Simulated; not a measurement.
# Ta4Rb4Se4Ga, r2SCAN: a self-consistent calculation at fixed positions

Program: an electronic-structure code (development build), plane waves with its own PAW datasets. The cell is a known structure type with other elements put in, at an estimated volume. It was generated, and needn't be a real material.

## Input

Lengths are in Å, energies in eV and positions fractional. Keys for the starting density, mixing and convergence are left out.

```yaml
crystal:
  lattice:
    - [0.0, 5.635392, 5.635392]
    - [5.635392, 0.0, 5.635392]
    - [5.635392, 5.635392, 0.0]
  atoms:
    - { symbol: Ta, position: [0.5985, 0.5985, 0.5985] }
    - { symbol: Ta, position: [0.2045, 0.5985, 0.5985] }
    - { symbol: Ta, position: [0.5985, 0.5985, 0.2045] }
    - { symbol: Ta, position: [0.5985, 0.2045, 0.5985] }
    - { symbol: Rb, position: [0.86367, 0.86367, 0.86367] }
    - { symbol: Rb, position: [0.40899, 0.86367, 0.86367] }
    - { symbol: Rb, position: [0.86367, 0.86367, 0.40899] }
    - { symbol: Rb, position: [0.86367, 0.40899, 0.86367] }
    - { symbol: Se, position: [0.36673, 0.36673, 0.36673] }
    - { symbol: Se, position: [0.89981, 0.36673, 0.36673] }
    - { symbol: Se, position: [0.36673, 0.36673, 0.89981] }
    - { symbol: Se, position: [0.36673, 0.89981, 0.36673] }
    - { symbol: Ga, position: [0.0, 0.0, 0.0] }
kpoints:
  mp_grid: { grid: [3, 3, 3], shift: [0.0, 0.0, 0.0] }
magnetization:
  spin_polarized: false
scf:
  occupations: { method: fermi_dirac, width: 0.0303 }
  lower_state_search: "off"
hamiltonian:
  pseudopotentials: { kind: paw }
  xc: r2scan
basis:
  ecutwfc: 500
```

## Result

- Free energy: -78579.0550 eV per cell, -6044.5427 eV per atom (its zero depends on the PAW datasets)
- Energy extrapolated to zero smearing: -78579.0253 eV per cell
- Valence electrons: 165
- k-points at the start of the run: 4
- Spin: not polarised

Electrons near each atom are the smooth valence density's integral over a sphere (radii in Å: Ta 1.40, Rb 1.40, Se 1.40, Ga 1.40). The spheres may overlap, only waves up to 11 Å⁻¹ are summed, and the values aren't ionic charges.

| Atom | Electrons |
|---|---|
| Ta 1 | 11.18 |
| Ta 2 | 11.18 |
| Ta 3 | 11.18 |
| Ta 4 | 11.18 |
| Rb 5 | 7.63 |
| Rb 6 | 7.63 |
| Rb 7 | 7.63 |
| Rb 8 | 7.63 |
| Se 9 | 15.04 |
| Se 10 | 15.04 |
| Se 11 | 15.04 |
| Se 12 | 15.04 |
| Ga 13 | 12.02 |

Long-wave Fourier components of the smooth valence density, as its integral over the cell times exp(-iG·r), in electrons:

| h k l | d, Å | Re | Im |
|---|---|---|---|
| 0 0 1 | 6.507 | -21.3 | -2.77 |
| 0 1 0 | 6.507 | -21.3 | -2.77 |
| 1 0 0 | 6.507 | -21.3 | -2.77 |
| 1 1 1 | 6.507 | -21.3 | 2.77 |
| 0 1 1 | 5.635 | 15.4 | 0.00 |
| 1 0 1 | 5.635 | 15.4 | 0.00 |
| 1 1 0 | 5.635 | 15.4 | 0.00 |
| 0 1 -1 | 3.985 | 15.4 | 0.00 |
| 1 0 -1 | 3.985 | 15.4 | 0.00 |
| 1 1 2 | 3.985 | 15.4 | 0.00 |
| 1 2 1 | 3.985 | 15.4 | 0.00 |
| 1 -1 0 | 3.985 | 15.4 | 0.00 |
| 2 1 1 | 3.985 | 15.4 | 0.00 |
| 1 1 -1 | 3.398 | 25.3 | -0.12 |

This state isn't known to be the ground state.
